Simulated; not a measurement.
# Pb4Hf2Se6, a composed functional: a self-consistent calculation at fixed positions

Program: an electronic-structure code (development build), plane waves with its own PAW datasets. The cell is a known structure type with other elements put in, at an estimated volume, with no exact symmetry. It was generated, and needn't be a real material.

## Input

Lengths are in Å, energies in eV and positions fractional. Keys for the starting density, mixing and convergence are left out.

```yaml
crystal:
  lattice:
    - [7.88090532, -0.04007486, -0.13264261]
    - [-0.01907432, 3.85870572, -0.04292939]
    - [-1.4997836, -0.10974965, 10.32753691]
  atoms:
    - { symbol: Pb, position: [0.065976, 0.314573, 0.643079] }
    - { symbol: Pb, position: [0.959041, 0.749412, 0.340976] }
    - { symbol: Pb, position: [0.747265, 0.219024, 0.00053] }
    - { symbol: Pb, position: [0.244188, 0.731791, 0.990652] }
    - { symbol: Hf, position: [0.410114, 0.264223, 0.343372] }
    - { symbol: Hf, position: [0.575454, 0.73652, 0.651898] }
    - { symbol: Se, position: [0.119462, 0.153655, 0.19111] }
    - { symbol: Se, position: [0.882219, 0.749577, 0.832162] }
    - { symbol: Se, position: [0.475908, 0.314212, 0.787377] }
    - { symbol: Se, position: [0.564954, 0.749634, 0.210487] }
    - { symbol: Se, position: [0.685245, 0.285959, 0.507102] }
    - { symbol: Se, position: [0.300739, 0.742343, 0.504124] }
kpoints:
  mp_grid: { grid: [3, 5, 2], shift: [0.0, 0.0, 0.0] }
magnetization:
  spin_polarized: false
scf:
  occupations: { method: fermi_dirac }
  lower_state_search: "off"
hamiltonian:
  pseudopotentials: { kind: paw }
  xc:
    exchange: { pbe: { weight: 1.0, kappa: 0.841, mu: 0.2456 } }
    correlation: lyp
basis:
  ecutwfc: 420
```

## Result

- Free energy: -112142.0546 eV per cell, -9345.1712 eV per atom (its zero depends on the PAW datasets)
- Energy extrapolated to zero smearing: -112141.9424 eV per cell
- Valence electrons: 204
- k-points at the start of the run: 16
- Spin: not polarised

Electrons near each atom are the smooth valence density's integral over a sphere (radii in Å: Pb 1.40, Hf 1.40, Se 1.40). The spheres may overlap, only waves up to 11 Å⁻¹ are summed, and the values aren't ionic charges.

| Atom | Electrons |
|---|---|
| Pb 1 | 11.91 |
| Pb 2 | 11.99 |
| Pb 3 | 11.92 |
| Pb 4 | 11.90 |
| Hf 5 | 23.97 |
| Hf 6 | 24.17 |
| Se 7 | 15.17 |
| Se 8 | 15.07 |
| Se 9 | 15.28 |
| Se 10 | 15.07 |
| Se 11 | 15.32 |
| Se 12 | 15.34 |

Long-wave Fourier components of the smooth valence density, as its integral over the cell times exp(-iG·r), in electrons:

| h k l | d, Å | Re | Im |
|---|---|---|---|
| 0 0 1 | 10.299 | -27.5 | -0.28 |
| 1 0 0 | 7.779 | -35.3 | -0.62 |
| 1 0 -1 | 6.751 | 45.7 | 8.39 |
| 1 0 1 | 5.777 | 0.73 | 1.05 |
| 0 0 2 | 5.149 | -15.4 | 0.33 |
| 1 0 -2 | 4.651 | 3.60 | -3.85 |
| 1 0 2 | 4.008 | 12.2 | 3.47 |
| 2 0 0 | 3.890 | 20.0 | -8.57 |
| 0 1 0 | 3.858 | -7.75 | 4.38 |
| 2 0 -1 | 3.849 | -16.4 | -0.76 |
| 0 1 -1 | 3.640 | 25.1 | 16.3 |
| 0 1 1 | 3.586 | -6.08 | -11.5 |
| 1 -1 0 | 3.475 | 16.9 | -4.86 |
| 2 0 1 | 3.460 | -10.2 | 4.75 |

This state isn't known to be the ground state.
